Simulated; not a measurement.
# Na3Sc3O6, r2SCAN: a self-consistent calculation at fixed positions

Program: an electronic-structure code (development build), plane waves with its own PAW datasets. The cell is a slab in vacuum. It was generated, and needn't be a real material.

## Input

Lengths are in Å, energies in eV and positions fractional. Keys for the starting density, mixing and convergence are left out.

```yaml
crystal:
  lattice:
    - [3.206582, 0.0, 0.0]
    - [-1.60212, 2.781208, 0.0]
    - [0.0, 0.0, 23.622184]
  atoms:
    - { symbol: Na, position: [0.193418, 0.76829, 0.191638] }
    - { symbol: Na, position: [0.809281, 0.151594, 0.426911] }
    - { symbol: Na, position: [0.547422, 0.434661, 0.667404] }
    - { symbol: Sc, position: [0.858677, 0.102662, 0.080192] }
    - { symbol: Sc, position: [0.591533, 0.446449, 0.324955] }
    - { symbol: Sc, position: [0.210978, 0.78945, 0.547819] }
    - { symbol: O, position: [0.27529, 0.776982, 0.036525] }
    - { symbol: O, position: [0.904349, 0.161148, 0.264095] }
    - { symbol: O, position: [0.567438, 0.479965, 0.50591] }
    - { symbol: O, position: [0.657158, 0.548298, 0.134419] }
    - { symbol: O, position: [0.313236, 0.832616, 0.352239] }
    - { symbol: O, position: [0.014655, 0.140301, 0.590216] }
kpoints:
  mp_grid: { grid: [6, 6, 1], shift: [0.0, 0.0, 0.0] }
magnetization:
  spin_polarized: false
scf:
  occupations: { method: methfessel_paxton, width: 0.0128 }
  lower_state_search: "off"
hamiltonian:
  pseudopotentials: { kind: paw }
  xc: r2scan
basis:
  ecutwfc: 500
```

## Result

- Free energy: -14314.0941 eV per cell, -1192.8412 eV per atom (its zero depends on the PAW datasets)
- Energy extrapolated to zero smearing: -14314.0940 eV per cell
- Valence electrons: 96
- k-points at the start of the run: 20
- Spin: not polarised

Electrons near each atom are the smooth valence density's integral over a sphere (radii in Å: Na 1.40, Sc 1.40, O 0.95). The spheres may overlap, only waves up to 11 Å⁻¹ are summed, and the values aren't ionic charges.

| Atom | Electrons |
|---|---|
| Na 1 | 8.58 |
| Na 2 | 8.40 |
| Na 3 | 8.29 |
| Sc 4 | 10.04 |
| Sc 5 | 10.39 |
| Sc 6 | 10.40 |
| O 7 | 5.65 |
| O 8 | 5.59 |
| O 9 | 5.75 |
| O 10 | 5.70 |
| O 11 | 5.88 |
| O 12 | 5.80 |

Long-wave Fourier components of the smooth valence density, as its integral over the cell times exp(-iG·r), in electrons:

| h k l | d, Å | Re | Im |
|---|---|---|---|
| 0 0 1 | 23.622 | -20.3 | -29.4 |
| 0 0 2 | 11.811 | 8.00 | -20.3 |
| 0 0 3 | 7.874 | 5.10 | -1.82 |
| 0 0 4 | 5.905 | -8.01 | -16.1 |
| 0 0 5 | 4.724 | -7.20 | 2.16 |
| 0 0 6 | 3.937 | 5.14 | -9.94 |
| 0 0 7 | 3.375 | -3.14 | 0.01 |
| 0 0 8 | 2.953 | -17.5 | -5.28 |
| 0 1 0 | 2.781 | -1.35 | 0.60 |
| 1 0 0 | 2.779 | -2.21 | 3.09 |
| 1 -1 0 | 2.777 | -4.43 | -1.47 |
| 0 1 1 | 2.762 | 7.45 | 2.97 |
| 0 1 -1 | 2.762 | -0.45 | 11.2 |
| 1 0 1 | 2.760 | 7.79 | -5.00 |

This state isn't known to be the ground state.
